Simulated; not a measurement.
# Tl2Sc6B2, r2SCAN: a self-consistent calculation at fixed positions

Program: an electronic-structure code (development build), plane waves with its own PAW datasets. The cell is strained, with displaced atoms. It was generated, and needn't be a real material.

## Input

Lengths are in Å, energies in eV and positions fractional. Keys for the starting density, mixing and convergence are left out.

```yaml
crystal:
  lattice:
    - [9.393209, -0.125012, -0.016005]
    - [-0.062506, 4.632404, -0.004594]
    - [-0.008003, -0.004594, 4.631714]
  atoms:
    - { symbol: Tl, position: [0.004118, 0.003143, 0.990519] }
    - { symbol: Tl, position: [0.51184, 0.996763, 0.001848] }
    - { symbol: Sc, position: [0.002354, 0.494082, 0.496859] }
    - { symbol: Sc, position: [0.503636, 0.499817, 0.501965] }
    - { symbol: Sc, position: [0.247604, 0.999397, 0.494315] }
    - { symbol: Sc, position: [0.748939, 0.996505, 0.496744] }
    - { symbol: Sc, position: [0.248635, 0.508178, 0.995423] }
    - { symbol: Sc, position: [0.752182, 0.500641, 0.008638] }
    - { symbol: B, position: [0.251481, 0.50399, 0.504533] }
    - { symbol: B, position: [0.749729, 0.502367, 0.495121] }
kpoints:
  mp_grid: { grid: [2, 4, 4], shift: [0.5, 0.0, 0.0] }
magnetization:
  spin_polarized: false
scf:
  occupations: { method: fermi_dirac }
  lower_state_search: "off"
hamiltonian:
  pseudopotentials: { kind: paw }
  xc: r2scan
basis:
  ecutwfc: 500
```

## Result

- Free energy: -36078.3198 eV per cell, -3607.8320 eV per atom (its zero depends on the PAW datasets)
- Energy extrapolated to zero smearing: -36078.1965 eV per cell
- Valence electrons: 98
- k-points at the start of the run: 16
- Spin: not polarised

Electrons near each atom are the smooth valence density's integral over a sphere (radii in Å: Tl 1.40, Sc 1.40, B 1.15). The spheres may overlap, only waves up to 11 Å⁻¹ are summed, and the values aren't ionic charges.

| Atom | Electrons |
|---|---|
| Tl 1 | 11.44 |
| Tl 2 | 11.43 |
| Sc 3 | 9.53 |
| Sc 4 | 9.53 |
| Sc 5 | 9.55 |
| Sc 6 | 9.57 |
| Sc 7 | 9.56 |
| Sc 8 | 9.57 |
| B 9 | 2.97 |
| B 10 | 2.98 |

Long-wave Fourier components of the smooth valence density, as its integral over the cell times exp(-iG·r), in electrons:

| h k l | d, Å | Re | Im |
|---|---|---|---|
| 1 0 0 | 9.391 | 0.31 | 0.67 |
| 2 0 0 | 4.695 | -2.01 | -2.88 |
| 0 0 1 | 4.632 | -1.90 | -0.28 |
| 0 1 0 | 4.631 | -1.86 | 0.47 |
| 1 -1 0 | 4.198 | -0.29 | 1.03 |
| 1 0 -1 | 4.160 | -0.57 | -0.03 |
| 1 0 1 | 4.148 | 0.86 | 0.77 |
| 1 1 0 | 4.110 | 0.17 | -0.28 |
| 2 -1 0 | 3.342 | 5.45 | -0.52 |
| 2 0 -1 | 3.303 | 5.34 | -1.55 |
| 2 0 1 | 3.292 | 5.33 | 0.20 |
| 0 1 -1 | 3.278 | 5.37 | 0.15 |
| 0 1 1 | 3.272 | 5.36 | 0.60 |
| 2 1 0 | 3.254 | 5.23 | -2.25 |

This state isn't known to be the ground state.
